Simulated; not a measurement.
# Hf2Ta2N2, r2SCAN: a self-consistent calculation at fixed positions

Program: an electronic-structure code (development build), plane waves with its own PAW datasets. The cell is a known structure type with other elements put in, at an estimated volume. It was generated, and needn't be a real material.

## Input

Lengths are in Å, energies in eV and positions fractional. Keys for the starting density, mixing and convergence are left out.

```yaml
crystal:
  lattice:
    - [3.147359, 0.0, 0.0]
    - [0.0, 3.147359, 0.0]
    - [0.0, 0.0, 7.967998]
  atoms:
    - { symbol: Hf, position: [0.0, 0.5, 0.9] }
    - { symbol: Hf, position: [0.5, 0.0, 0.1] }
    - { symbol: Ta, position: [0.0, 0.5, 0.335] }
    - { symbol: Ta, position: [0.5, 0.0, 0.665] }
    - { symbol: "N", position: [0.0, 0.5, 0.617] }
    - { symbol: "N", position: [0.5, 0.0, 0.383] }
kpoints:
  mp_grid: { grid: [6, 6, 3], shift: [0.0, 0.0, 0.5] }
magnetization:
  spin_polarized: false
scf:
  occupations: { method: fermi_dirac }
  lower_state_search: "off"
hamiltonian:
  pseudopotentials: { kind: paw }
  xc: r2scan
basis:
  ecutwfc: 500
```

## Result

- Free energy: -52128.0538 eV per cell, -8688.0090 eV per atom (its zero depends on the PAW datasets)
- Energy extrapolated to zero smearing: -52127.9856 eV per cell
- Valence electrons: 88
- k-points at the start of the run: 20
- Spin: not polarised

Electrons near each atom are the smooth valence density's integral over a sphere (radii in Å: Hf 1.40, Ta 1.40, N 1.02). The spheres may overlap, only waves up to 11 Å⁻¹ are summed, and the values aren't ionic charges.

| Atom | Electrons |
|---|---|
| Hf 1 | 24.61 |
| Hf 2 | 24.61 |
| Ta 3 | 11.38 |
| Ta 4 | 11.38 |
| N 5 | 5.05 |
| N 6 | 5.05 |

Long-wave Fourier components of the smooth valence density, as its integral over the cell times exp(-iG·r), in electrons:

| h k l | d, Å | Re | Im |
|---|---|---|---|
| 0 0 1 | 7.968 | 20.6 | 0.00 |
| 0 0 2 | 3.984 | 5.08 | 0.00 |
| 0 1 1 | 2.927 | 0.00 | -13.6 |
| 0 1 -1 | 2.927 | 0.00 | 13.6 |
| 1 0 1 | 2.927 | 0.00 | 13.6 |
| 1 0 -1 | 2.927 | 0.00 | -13.6 |
| 0 0 3 | 2.656 | 4.49 | 0.00 |
| 0 1 2 | 2.470 | 0.00 | -31.7 |
| 0 1 -2 | 2.470 | 0.00 | 31.7 |
| 1 0 2 | 2.470 | 0.00 | 31.7 |
| 1 0 -2 | 2.470 | 0.00 | -31.7 |
| 1 1 0 | 2.225 | -40.7 | 0.00 |
| 1 -1 0 | 2.225 | -40.7 | 0.00 |
| 1 1 1 | 2.143 | -13.6 | 0.00 |

This state isn't known to be the ground state.
